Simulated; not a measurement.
# C2Cl6, a composed functional: a self-consistent calculation at fixed positions

Program: an electronic-structure code (development build), plane waves with its own PAW datasets. The system is an isolated atom, molecule or cluster in a periodic box.

## Input

Lengths are in Å, energies in eV and positions fractional. Keys for the starting density, mixing and convergence are left out.

```yaml
crystal:
  lattice:
    - [12.903385, 0.0, 0.0]
    - [0.0, 12.62928, 0.0]
    - [0.0, 0.0, 12.956937]
  atoms:
    - { symbol: C, position: [0.537083546, 0.471546717, 0.533605753] }
    - { symbol: C, position: [0.442048681, 0.533860085, 0.477324575] }
    - { symbol: Cl, position: [0.582877146, 0.360433618, 0.45864557] }
    - { symbol: Cl, position: [0.504245118, 0.424042505, 0.648681098] }
    - { symbol: Cl, position: [0.647223033, 0.558913195, 0.554064376] }
    - { symbol: Cl, position: [0.500162417, 0.572972331, 0.351318902] }
    - { symbol: Cl, position: [0.352776967, 0.439186489, 0.457596632] }
    - { symbol: Cl, position: [0.400951384, 0.639566382, 0.555178953] }
kpoints:
  mp_grid: { grid: [1, 1, 1], shift: [0.0, 0.0, 0.0] }
magnetization:
  spin_polarized: false
scf:
  occupations: { method: fixed }
  lower_state_search: "off"
hamiltonian:
  pseudopotentials: { kind: paw }
  xc: { exchange: r2scan, correlation: pbesol }
basis:
  ecutwfc: 500
```

## Result

- Free energy: -7025.0748 eV per cell, -878.1344 eV per atom (its zero depends on the PAW datasets)
- Valence electrons: 50
- k-points at the start of the run: 1
- Spin: not polarised

Electrons near each atom are the smooth valence density's integral over a sphere (radii in Å: C 1.06, Cl 1.28). The spheres may overlap, only waves up to 11 Å⁻¹ are summed, and the values aren't ionic charges.

| Atom | Electrons |
|---|---|
| C 1 | 4.27 |
| C 2 | 4.24 |
| Cl 3 | 6.34 |
| Cl 4 | 6.53 |
| Cl 5 | 6.33 |
| Cl 6 | 6.28 |
| Cl 7 | 6.49 |
| Cl 8 | 6.37 |

Long-wave Fourier components of the smooth valence density, as its integral over the cell times exp(-iG·r), in electrons:

| h k l | d, Å | Re | Im |
|---|---|---|---|
| 0 0 1 | 12.957 | -41.3 | 1.25 |
| 1 0 0 | 12.903 | -40.2 | -0.79 |
| 0 1 0 | 12.629 | -40.6 | -0.04 |
| 1 0 1 | 9.143 | 31.0 | 0.00 |
| 1 0 -1 | 9.143 | 34.0 | 1.67 |
| 0 1 1 | 9.044 | 33.9 | -0.78 |
| 0 1 -1 | 9.044 | 32.7 | 1.13 |
| 1 1 0 | 9.026 | 34.7 | 0.88 |
| 1 -1 0 | 9.026 | 30.5 | 0.24 |
| 1 1 1 | 7.406 | -27.7 | -0.13 |
| 1 1 -1 | 7.406 | -28.4 | -1.93 |
| 1 -1 1 | 7.406 | -20.8 | 0.14 |
| 1 -1 -1 | 7.406 | -27.7 | -0.62 |
| 0 0 2 | 6.479 | 22.5 | -1.99 |

This state isn't known to be the ground state.
